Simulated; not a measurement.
# Ru2As4, a composed functional: a self-consistent calculation at fixed positions

Program: an electronic-structure code (development build), plane waves with its own PAW datasets. The cell is strained, with displaced atoms. It was generated, and needn't be a real material.

## Input

Lengths are in Å, energies in eV and positions fractional. Keys for the starting density, mixing and convergence are left out.

```yaml
crystal:
  lattice:
    - [5.637344, 0.044323, 0.007797]
    - [0.050492, 6.249038, -0.061196]
    - [0.004264, -0.029378, 2.973258]
  atoms:
    - { symbol: Ru, position: [0.00072, 0.993796, 0.99742] }
    - { symbol: Ru, position: [0.482301, 0.496328, 0.481478] }
    - { symbol: As, position: [0.165619, 0.368436, 0.994007] }
    - { symbol: As, position: [0.844745, 0.627336, 0.996874] }
    - { symbol: As, position: [0.675805, 0.137322, 0.505796] }
    - { symbol: As, position: [0.312434, 0.867986, 0.513214] }
kpoints:
  mp_grid: { grid: [2, 2, 4], shift: [0, 0, 0] }
magnetization:
  spin_polarized: false
scf:
  occupations: { method: fermi_dirac }
hamiltonian:
  pseudopotentials: { kind: paw }
  xc: { exchange: pbesol, correlation: pbesol, exx: { coeff: 0.125 } }
basis:
  ecutwfc: 420
```

## Result

The hybrid ran on the mesh above. Its free energy and density were then corrected to a 3×3×6 mesh, by adding the change that a PBEsol run showed between the two meshes.

- Free energy: -30933.0141 eV per cell, -5155.5024 eV per atom (its zero depends on the PAW datasets)
- Valence electrons: 92
- k-points at the start of the run: 12
- Spin: not polarised

Electrons near each atom are the smooth valence density's integral over a sphere (radii in Å: Ru 1.40, As 1.40). The spheres may overlap, only waves up to 11 Å⁻¹ are summed, and the values aren't ionic charges.

| Atom | Electrons |
|---|---|
| Ru 1 | 15.46 |
| Ru 2 | 15.30 |
| As 3 | 14.28 |
| As 4 | 14.13 |
| As 5 | 14.13 |
| As 6 | 14.25 |

Long-wave Fourier components of the smooth valence density, as its integral over the cell times exp(-iG·r), in electrons:

| h k l | d, Å | Re | Im |
|---|---|---|---|
| 0 1 0 | 6.247 | -0.63 | -0.31 |
| 1 0 0 | 5.637 | 3.13 | -2.47 |
| 1 1 0 | 4.219 | 10.6 | 2.73 |
| 1 -1 0 | 4.152 | 7.43 | -0.93 |
| 0 2 0 | 3.124 | 16.2 | 1.34 |
| 0 0 1 | 2.973 | 0.10 | 0.79 |
| 2 0 0 | 2.818 | -2.86 | 1.53 |
| 1 2 0 | 2.751 | 33.2 | -0.79 |
| 1 -2 0 | 2.714 | -32.0 | -1.44 |
| 0 1 -1 | 2.705 | -7.56 | -0.94 |
| 0 1 1 | 2.664 | -8.00 | 2.11 |
| 1 0 1 | 2.633 | 34.7 | 1.82 |
| 1 0 -1 | 2.626 | 33.8 | -0.11 |
| 2 1 0 | 2.585 | -24.1 | -2.49 |

This state isn't known to be the ground state.
